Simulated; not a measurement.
# SbO6ZrBa2, PBE: a self-consistent calculation at fixed positions

Program: an electronic-structure code (development build), plane waves with its own PAW datasets. The cell is a known structure type with other elements put in, then strained and with its atoms displaced. It was generated, and needn't be a real material.

## Input

Lengths are in Å, energies in eV and positions fractional. Keys for the starting density, mixing and convergence are left out.

```yaml
crystal:
  lattice:
    - [-0.060145, 4.309878, 4.271468]
    - [4.248791, 0.060619, 4.150704]
    - [4.168676, 4.108999, 0.140734]
  atoms:
    - { symbol: Sb, position: [0.991483, 0.003341, 0.005574] }
    - { symbol: O, position: [0.763604, 0.238753, 0.244731] }
    - { symbol: O, position: [0.20407, 0.784947, 0.227374] }
    - { symbol: O, position: [0.23398, 0.757604, 0.764775] }
    - { symbol: O, position: [0.772373, 0.220843, 0.779819] }
    - { symbol: O, position: [0.239813, 0.233913, 0.758046] }
    - { symbol: O, position: [0.743767, 0.770391, 0.243945] }
    - { symbol: Zr, position: [0.497394, 0.51216, 0.493171] }
    - { symbol: Ba, position: [0.251135, 0.223485, 0.254285] }
    - { symbol: Ba, position: [0.766212, 0.723631, 0.757235] }
kpoints:
  mp_grid: { grid: [4, 4, 4], shift: [0.0, 0.5, 0.5] }
magnetization:
  spin_polarized: false
scf:
  occupations: { method: fermi_dirac }
  lower_state_search: "off"
hamiltonian:
  pseudopotentials: { kind: paw }
  xc: pbe
basis:
  ecutwfc: 420
```

## Result

- Free energy: -25980.3668 eV per cell, -2598.0367 eV per atom (its zero depends on the PAW datasets)
- Energy extrapolated to zero smearing: -25980.2845 eV per cell
- Valence electrons: 83
- k-points at the start of the run: 32
- Spin: not polarised

Electrons near each atom are the smooth valence density's integral over a sphere (radii in Å: Sb 1.40, O 0.95, Zr 1.40, Ba 1.40). The spheres may overlap, only waves up to 11 Å⁻¹ are summed, and the values aren't ionic charges.

| Atom | Electrons |
|---|---|
| Sb 1 | 14.39 |
| O 2 | 5.72 |
| O 3 | 5.81 |
| O 4 | 5.70 |
| O 5 | 5.77 |
| O 6 | 5.73 |
| O 7 | 5.75 |
| Zr 8 | 10.14 |
| Ba 9 | 7.40 |
| Ba 10 | 7.40 |

Long-wave Fourier components of the smooth valence density, as its integral over the cell times exp(-iG·r), in electrons:

| h k l | d, Å | Re | Im |
|---|---|---|---|
| 1 0 0 | 4.980 | 6.99 | 0.61 |
| 1 1 1 | 4.887 | 5.34 | 0.14 |
| 0 1 0 | 4.788 | 7.02 | 0.35 |
| 0 0 1 | 4.669 | 5.97 | -0.81 |
| 0 1 1 | 4.237 | 18.4 | -2.78 |
| 1 0 1 | 4.171 | 19.1 | 1.41 |
| 1 1 0 | 4.135 | 18.4 | -0.96 |
| 2 1 1 | 3.033 | 13.4 | -1.12 |
| 1 -1 0 | 3.024 | 13.2 | -0.46 |
| 1 2 1 | 2.969 | 12.2 | 0.81 |
| 1 0 -1 | 2.950 | 12.1 | 0.49 |
| 1 1 2 | 2.924 | 12.3 | 0.59 |
| 0 1 -1 | 2.848 | 11.8 | 1.08 |
| 2 0 1 | 2.584 | -1.49 | -0.34 |

This state isn't known to be the ground state.
